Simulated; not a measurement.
# Sm3Pt3Mg3, r2SCAN: a self-consistent calculation at fixed positions

Program: an electronic-structure code (development build), plane waves with its own PAW datasets. The cell is strained, with displaced atoms. It was generated, and needn't be a real material.

## Input

Lengths are in Å, energies in eV and positions fractional. Keys for the starting density, mixing and convergence are left out.

```yaml
crystal:
  lattice:
    - [3.684084, 6.349705, -0.181137]
    - [-3.621725, 6.313703, -0.027964]
    - [-0.08438, -0.066505, 4.193454]
  atoms:
    - { symbol: Sm, position: [0.427968, 0.574352, 0.973819] }
    - { symbol: Sm, position: [0.572592, 0.005982, 0.012642] }
    - { symbol: Sm, position: [0.001771, 0.4029, 0.988248] }
    - { symbol: Pt, position: [0.995585, 0.015562, 0.029297] }
    - { symbol: Mg, position: [0.7389, 0.246027, 0.463983] }
    - { symbol: Mg, position: [0.257639, 0.970156, 0.457006] }
    - { symbol: Mg, position: [0.969686, 0.773394, 0.480205] }
    - { symbol: Pt, position: [0.329025, 0.34582, 0.510141] }
    - { symbol: Pt, position: [0.677556, 0.684107, 0.461927] }
kpoints:
  mp_grid: { grid: [3, 3, 4], shift: [0.5, 0.0, 0.5] }
magnetization:
  spin_polarized: false
scf:
  occupations: { method: fermi_dirac, width: 0.0571 }
  lower_state_search: standard
hamiltonian:
  pseudopotentials: { kind: paw }
  xc: r2scan
basis:
  ecutwfc: 500
```

## Result

- Free energy: -68156.5277 eV per cell, -7572.9475 eV per atom (its zero depends on the PAW datasets)
- Energy extrapolated to zero smearing: -68156.4437 eV per cell
- Valence electrons: 132
- k-points at the start of the run: 18
- Spin: not polarised

Electrons near each atom are the smooth valence density's integral over a sphere (radii in Å: Sm 1.40, Pt 1.40, Mg 1.40). The spheres may overlap, only waves up to 11 Å⁻¹ are summed, and the values aren't ionic charges.

| Atom | Electrons |
|---|---|
| Sm 1 | 13.76 |
| Sm 2 | 13.80 |
| Sm 3 | 13.75 |
| Pt 4 | 17.12 |
| Mg 5 | 9.15 |
| Mg 6 | 9.19 |
| Mg 7 | 9.17 |
| Pt 8 | 17.09 |
| Pt 9 | 17.16 |

Long-wave Fourier components of the smooth valence density, as its integral over the cell times exp(-iG·r), in electrons:

| h k l | d, Å | Re | Im |
|---|---|---|---|
| 1 0 0 | 6.349 | -1.65 | 2.35 |
| 1 1 0 | 6.329 | -1.36 | 0.43 |
| 0 1 0 | 6.300 | 1.23 | -0.69 |
| 0 0 1 | 4.189 | -3.93 | -8.25 |
| 2 1 0 | 3.667 | 15.4 | -8.03 |
| 1 -1 0 | 3.651 | 19.7 | 6.63 |
| 1 2 0 | 3.639 | 18.9 | -2.15 |
| 1 0 -1 | 3.583 | 4.88 | 1.01 |
| 1 1 -1 | 3.546 | 13.9 | -3.77 |
| 0 1 1 | 3.520 | 11.1 | -11.7 |
| 0 1 -1 | 3.458 | 6.13 | 1.47 |
| 1 1 1 | 3.443 | 7.12 | -5.68 |
| 1 0 1 | 3.417 | 13.2 | -3.23 |
| 2 0 0 | 3.174 | 10.9 | 3.34 |

This state isn't known to be the ground state.
